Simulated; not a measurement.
# Ni8B2La2, PBEsol: a self-consistent calculation at fixed positions

Program: an electronic-structure code (development build), plane waves with its own PAW datasets. The cell is a known structure type with other elements put in, at an estimated volume. It was generated, and needn't be a real material.

## Input

Lengths are in Å, energies in eV and positions fractional. Keys for the starting density, mixing and convergence are left out.

```yaml
crystal:
  lattice:
    - [2.333198, 4.041215, 0.0]
    - [-2.333198, 4.041215, 0.0]
    - [0.0, 0.0, 7.202374]
  atoms:
    - { symbol: Ni, position: [0.3333, 0.3334, 0.0] }
    - { symbol: Ni, position: [0.6666, 0.6667, 0.0] }
    - { symbol: B, position: [0.3333, 0.3334, 0.5] }
    - { symbol: B, position: [0.6666, 0.6667, 0.5] }
    - { symbol: La, position: [0.0, 0.0, 0.0] }
    - { symbol: Ni, position: [0.5, 0.5, 0.29] }
    - { symbol: Ni, position: [0.5, 0.0, 0.29] }
    - { symbol: Ni, position: [0.0, 0.5, 0.29] }
    - { symbol: Ni, position: [0.0, 0.5, 0.71] }
    - { symbol: Ni, position: [0.5, 0.0, 0.71] }
    - { symbol: Ni, position: [0.5, 0.5, 0.71] }
    - { symbol: La, position: [0.0, 0.0, 0.5] }
kpoints:
  mp_grid: { grid: [5, 5, 3], shift: [0.0, 0.0, 0.5] }
magnetization:
  spin_polarized: false
scf:
  occupations: { method: fermi_dirac, width: 0.0924 }
  lower_state_search: "off"
hamiltonian:
  pseudopotentials: { kind: paw }
  xc: pbesol
basis:
  ecutwfc: 420
```

## Result

- Free energy: -59071.1520 eV per cell, -4922.5960 eV per atom (its zero depends on the PAW datasets)
- Energy extrapolated to zero smearing: -59071.0794 eV per cell
- Valence electrons: 172
- k-points at the start of the run: 18
- Spin: not polarised

Electrons near each atom are the smooth valence density's integral over a sphere (radii in Å: Ni 1.38, B 1.15, La 1.40). The spheres may overlap, only waves up to 11 Å⁻¹ are summed, and the values aren't ionic charges.

| Atom | Electrons |
|---|---|
| Ni 1 | 18.01 |
| Ni 2 | 18.01 |
| B 3 | 3.24 |
| B 4 | 3.24 |
| La 5 | 8.56 |
| Ni 6 | 18.45 |
| Ni 7 | 18.45 |
| Ni 8 | 18.45 |
| Ni 9 | 18.45 |
| Ni 10 | 18.45 |
| Ni 11 | 18.45 |
| La 12 | 8.68 |

Long-wave Fourier components of the smooth valence density, as its integral over the cell times exp(-iG·r), in electrons:

| h k l | d, Å | Re | Im |
|---|---|---|---|
| 0 0 1 | 7.202 | 3.42 | 0.00 |
| 0 1 0 | 4.041 | -35.6 | 0.01 |
| 1 0 0 | 4.041 | -35.6 | -0.01 |
| 1 1 0 | 4.041 | -35.6 | 0.00 |
| 0 0 2 | 3.601 | -33.5 | 0.00 |
| 0 1 1 | 3.524 | -5.66 | 0.00 |
| 0 1 -1 | 3.524 | -5.66 | 0.00 |
| 1 0 1 | 3.524 | -5.66 | 0.00 |
| 1 0 -1 | 3.524 | -5.66 | 0.00 |
| 1 1 1 | 3.524 | -5.66 | 0.00 |
| 1 1 -1 | 3.524 | -5.66 | 0.00 |
| 0 1 2 | 2.689 | 15.1 | 0.00 |
| 0 1 -2 | 2.689 | 15.1 | 0.00 |
| 1 0 2 | 2.689 | 15.1 | 0.00 |

This state isn't known to be the ground state.
